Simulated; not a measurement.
# Cd4Na2, PBE: a self-consistent calculation at fixed positions

Program: an electronic-structure code (development build), plane waves with its own PAW datasets. The cell is a known structure type with other elements put in, then strained and with its atoms displaced. It was generated, and needn't be a real material.

## Input

Lengths are in Å, energies in eV and positions fractional. Keys for the starting density, mixing and convergence are left out.

```yaml
crystal:
  lattice:
    - [0.074434, 4.083791, 4.232288]
    - [4.322851, 0.088584, 4.218137]
    - [4.426253, 4.173042, -0.014817]
  atoms:
    - { symbol: Cd, position: [0.686021, 0.575533, 0.627082] }
    - { symbol: Cd, position: [0.151056, 0.601689, 0.662306] }
    - { symbol: Cd, position: [0.560324, 0.625546, 0.15517] }
    - { symbol: Cd, position: [0.579296, 0.144655, 0.619548] }
    - { symbol: Na, position: [0.026372, 0.961416, 0.032974] }
    - { symbol: Na, position: [0.276939, 0.256949, 0.226463] }
kpoints:
  mp_grid: { grid: [4, 4, 4], shift: [0.0, 0.0, 0.5] }
magnetization:
  spin_polarized: false
scf:
  occupations: { method: gaussian, width: 0.0788 }
  lower_state_search: "off"
hamiltonian:
  pseudopotentials: { kind: paw }
  xc: pbe
basis:
  ecutwfc: 420
```

## Result

- Free energy: -35990.8166 eV per cell, -5998.4694 eV per atom (its zero depends on the PAW datasets)
- Energy extrapolated to zero smearing: -35990.8129 eV per cell
- Valence electrons: 98
- k-points at the start of the run: 32
- Spin: not polarised

Electrons near each atom are the smooth valence density's integral over a sphere (radii in Å: Cd 1.40, Na 1.40). The spheres may overlap, only waves up to 11 Å⁻¹ are summed, and the values aren't ionic charges.

| Atom | Electrons |
|---|---|
| Cd 1 | 18.72 |
| Cd 2 | 18.80 |
| Cd 3 | 18.75 |
| Cd 4 | 18.79 |
| Na 5 | 8.27 |
| Na 6 | 8.26 |

Long-wave Fourier components of the smooth valence density, as its integral over the cell times exp(-iG·r), in electrons:

| h k l | d, Å | Re | Im |
|---|---|---|---|
| 0 0 1 | 4.945 | -14.9 | 15.0 |
| 1 1 1 | 4.923 | -12.0 | -19.4 |
| 1 0 0 | 4.807 | -20.9 | 7.18 |
| 0 1 0 | 4.786 | -22.9 | 10.5 |
| 0 1 1 | 4.334 | 7.96 | -0.12 |
| 1 1 0 | 4.232 | 2.94 | 3.27 |
| 1 0 1 | 4.081 | 1.11 | -2.12 |
| 1 0 -1 | 3.038 | 14.0 | -11.9 |
| 1 1 2 | 3.036 | 11.0 | -3.87 |
| 1 2 1 | 3.018 | 13.2 | -2.58 |
| 2 1 1 | 2.938 | 11.3 | 21.8 |
| 0 1 -1 | 2.938 | 11.1 | 10.4 |
| 1 -1 0 | 2.911 | 10.1 | -7.83 |
| 0 1 2 | 2.630 | 23.4 | 17.7 |

This state isn't known to be the ground state.
